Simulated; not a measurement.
# Fe2Se2, r2SCAN +U: a self-consistent calculation at fixed positions

Program: an electronic-structure code (development build), plane waves with its own PAW datasets. The cell is a known structure type with other elements put in, at an estimated volume. It was generated, and needn't be a real material.

## Input

Lengths are in Å, energies in eV and positions fractional. Keys for the starting density, mixing and convergence are left out.

```yaml
crystal:
  lattice:
    - [5.31990155, 2.65995078, 2.65995078]
    - [2.65995078, 5.31990155, 2.65995078]
    - [2.65995078, 2.65995078, 5.31990155]
  atoms:
    - { symbol: Fe, position: [0.0, 0.0, 0.0], spin: 4.0 }
    - { symbol: Fe, position: [0.5, 0.5, 0.5], spin: -4.0 }
    - { symbol: Se, position: [0.25, 0.25, 0.25] }
    - { symbol: Se, position: [0.75, 0.75, 0.75] }
kpoints:
  mp_grid: { grid: [6, 6, 6], shift: [0.0, 0.0, 0.0] }
magnetization:
  spin_polarized: true
scf:
  occupations: { method: fermi_dirac, width: 0.0142 }
hamiltonian:
  pseudopotentials: { kind: paw }
  xc: r2scan
  hubbard:
    projectors: all-electron-ortho-atomic
    sites: [{ species: Fe, l: d, u_eff: 4.97 }]
basis:
  ecutwfc: 500
```

## Result

- Free energy: -19926.8740 eV per cell, -4981.7185 eV per atom (its zero depends on the PAW datasets)
- Energy extrapolated to zero smearing: -19926.8740 eV per cell
- Valence electrons: 64
- k-points at the start of the run: 112 (the crystal's symmetry wasn't imposed)
- Spin: collinear
- Total spin moment of the cell: about 0.0 μB

Electrons near each atom are the smooth valence density's integral over a sphere (radii in Å: Fe 1.40, Se 1.40). The spheres may overlap, only waves up to 11 Å⁻¹ are summed, and the values aren't ionic charges. The spin moments are the program's own, from other spheres that don't overlap.

| Atom | Electrons | Spin moment, μB |
|---|---|---|
| Fe 1 | 15.00 | 3.62 |
| Fe 2 | 15.00 | -3.62 |
| Se 3 | 15.30 | 0.00 |
| Se 4 | 15.30 | 0.00 |

Long-wave Fourier components of the smooth valence density, as the integral over the cell of the density times exp(-iG·r), in electrons:

| h k l | d, Å | Re | Im |
|---|---|---|---|
| 0 1 0 | 3.208 | -0.08 | 0.00 |
| 0 0 1 | 3.208 | 0.08 | 0.00 |
| 2 2 2 | 3.071 | 0.58 | 0.00 |
| 0 1 1 | 3.071 | 0.62 | 0.00 |
| 1 1 0 | 3.071 | 0.61 | 0.00 |
| 1 0 1 | 3.071 | 0.61 | 0.00 |
| 1 2 1 | 2.660 | 41.2 | 0.00 |
| 1 1 2 | 2.660 | 41.2 | 0.00 |
| 2 1 1 | 2.660 | 40.9 | 0.00 |
| 2 3 2 | 2.048 | -0.23 | 0.00 |
| 2 2 3 | 2.048 | 0.23 | 0.00 |
| 2 3 3 | 1.881 | 30.5 | 0.00 |
| 3 3 2 | 1.881 | 30.4 | 0.00 |
| 3 2 3 | 1.881 | 30.4 | 0.00 |

This state isn't known to be the ground state.
